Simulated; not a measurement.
# Cr2Ce2S4O2, PBE: a self-consistent calculation at fixed positions

Program: an electronic-structure code (development build), plane waves with its own PAW datasets. The cell is strained, with displaced atoms. It was generated, and needn't be a real material.

## Input

Lengths are in Å, energies in eV and positions fractional. Keys for the starting density, mixing and convergence are left out.

```yaml
crystal:
  lattice:
    - [-0.021891, -0.001525, 3.697536]
    - [-0.136314, -8.023773, 0.003217]
    - [5.780052, 0.105043, 1.814723]
  atoms:
    - { symbol: Cr, position: [0.515845, 0.508806, 0.994448] }
    - { symbol: Cr, position: [0.996604, 0.996207, 0.001045] }
    - { symbol: Ce, position: [0.236105, 0.798514, 0.475333] }
    - { symbol: Ce, position: [0.731165, 0.214179, 0.53492] }
    - { symbol: S, position: [0.523728, 0.804588, 0.915653] }
    - { symbol: S, position: [0.45288, 0.20897, 0.103231] }
    - { symbol: O, position: [0.815629, 0.942212, 0.355591] }
    - { symbol: O, position: [0.181246, 0.055532, 0.650972] }
    - { symbol: S, position: [0.886489, 0.528468, 0.262569] }
    - { symbol: S, position: [0.132514, 0.465456, 0.7251] }
kpoints:
  mp_grid: { grid: [5, 3, 3], shift: [0.5, 0.5, 0.0] }
magnetization:
  spin_polarized: false
scf:
  occupations: { method: fermi_dirac }
  lower_state_search: "off"
hamiltonian:
  pseudopotentials: { kind: paw }
  xc: pbe
basis:
  ecutwfc: 420
```

## Result

- Free energy: -24661.3108 eV per cell, -2466.1311 eV per atom (its zero depends on the PAW datasets)
- Energy extrapolated to zero smearing: -24660.9617 eV per cell
- Valence electrons: 88
- k-points at the start of the run: 23
- Spin: not polarised

Electrons near each atom are the smooth valence density's integral over a sphere (radii in Å: Cr 1.40, Ce 1.40, S 1.32, O 0.95). The spheres may overlap, only waves up to 11 Å⁻¹ are summed, and the values aren't ionic charges.

| Atom | Electrons |
|---|---|
| Cr 1 | 13.38 |
| Cr 2 | 13.30 |
| Ce 3 | 9.38 |
| Ce 4 | 9.32 |
| S 5 | 5.40 |
| S 6 | 5.32 |
| O 7 | 5.70 |
| O 8 | 5.70 |
| S 9 | 5.37 |
| S 10 | 5.39 |

Long-wave Fourier components of the smooth valence density, as its integral over the cell times exp(-iG·r), in electrons:

| h k l | d, Å | Re | Im |
|---|---|---|---|
| 0 1 0 | 8.020 | 8.82 | 0.55 |
| 0 0 1 | 5.788 | 7.31 | 0.51 |
| 0 1 -1 | 4.774 | -9.84 | 1.33 |
| 0 1 1 | 4.617 | -3.98 | 0.97 |
| 0 2 0 | 4.010 | 18.8 | 1.17 |
| 1 0 0 | 3.534 | 2.22 | 0.49 |
| 1 0 1 | 3.510 | 0.68 | 0.46 |
| 0 2 -1 | 3.352 | 18.1 | -1.59 |
| 1 1 0 | 3.248 | 22.0 | -0.33 |
| 0 2 1 | 3.243 | 20.9 | -0.79 |
| 1 -1 1 | 3.228 | 22.0 | 0.80 |
| 1 -1 0 | 3.221 | 12.5 | -1.67 |
| 1 1 1 | 3.204 | 14.2 | -1.13 |
| 0 0 2 | 2.894 | 20.9 | -0.49 |

This state isn't known to be the ground state.
